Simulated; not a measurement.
# SiSF, r2SCAN: a self-consistent calculation at fixed positions

Program: an electronic-structure code (development build), plane waves with its own PAW datasets. The system is an isolated atom, molecule or cluster in a periodic box.

## Input

Lengths are in Å, energies in eV and positions fractional. Keys for the starting density, mixing and convergence are left out.

```yaml
crystal:
  lattice:
    - [10.935371, 0.0, 0.0]
    - [0.0, 10.935371, 0.0]
    - [0.0, 0.0, 10.935371]
  atoms:
    - { symbol: Si, position: [0.5, 0.5, 0.5] }
    - { symbol: S, position: [0.651304584, 0.5, 0.604964608] }
    - { symbol: F, position: [0.370772673, 0.5, 0.589648941] }
kpoints:
  mp_grid: { grid: [1, 1, 1], shift: [0.0, 0.0, 0.0] }
magnetization:
  spin_polarized: false
scf:
  occupations: { method: methfessel_paxton, width: 0.1381 }
  lower_state_search: "off"
hamiltonian:
  pseudopotentials: { kind: paw }
  xc: r2scan
total_charge: 1
basis:
  ecutwfc: 500
```

## Result

- Free energy: -2345.1229 eV per cell, -781.7076 eV per atom (its zero depends on the PAW datasets)
- Energy extrapolated to zero smearing: -2345.1237 eV per cell
- Valence electrons: 16
- k-points at the start of the run: 1
- Spin: not polarised

Electrons near each atom are the smooth valence density's integral over a sphere (radii in Å: Si 1.40, S 1.32, F 0.96). The spheres may overlap, only waves up to 11 Å⁻¹ are summed, and the values aren't ionic charges.

| Atom | Electrons |
|---|---|
| Si 1 | 3.60 |
| S 2 | 5.04 |
| F 3 | 6.66 |

Long-wave Fourier components of the smooth valence density, as its integral over the cell times exp(-iG·r), in electrons:

| h k l | d, Å | Re | Im |
|---|---|---|---|
| 0 0 1 | 10.935 | -13.1 | 7.09 |
| 0 1 0 | 10.935 | -15.2 | 0.00 |
| 1 0 0 | 10.935 | -10.8 | -0.58 |
| 0 1 1 | 7.732 | 12.5 | -6.79 |
| 0 1 -1 | 7.732 | 12.5 | 6.79 |
| 1 0 1 | 7.732 | 9.16 | -3.67 |
| 1 0 -1 | 7.732 | 8.76 | 5.22 |
| 1 1 0 | 7.732 | 10.3 | 0.77 |
| 1 -1 0 | 7.732 | 10.3 | 0.77 |
| 1 1 1 | 6.314 | -8.82 | 3.35 |
| 1 1 -1 | 6.314 | -8.22 | -5.17 |
| 1 -1 1 | 6.314 | -8.82 | 3.35 |
| 1 -1 -1 | 6.314 | -8.22 | -5.17 |
| 0 0 2 | 5.468 | 6.29 | -10.5 |

This state isn't known to be the ground state.
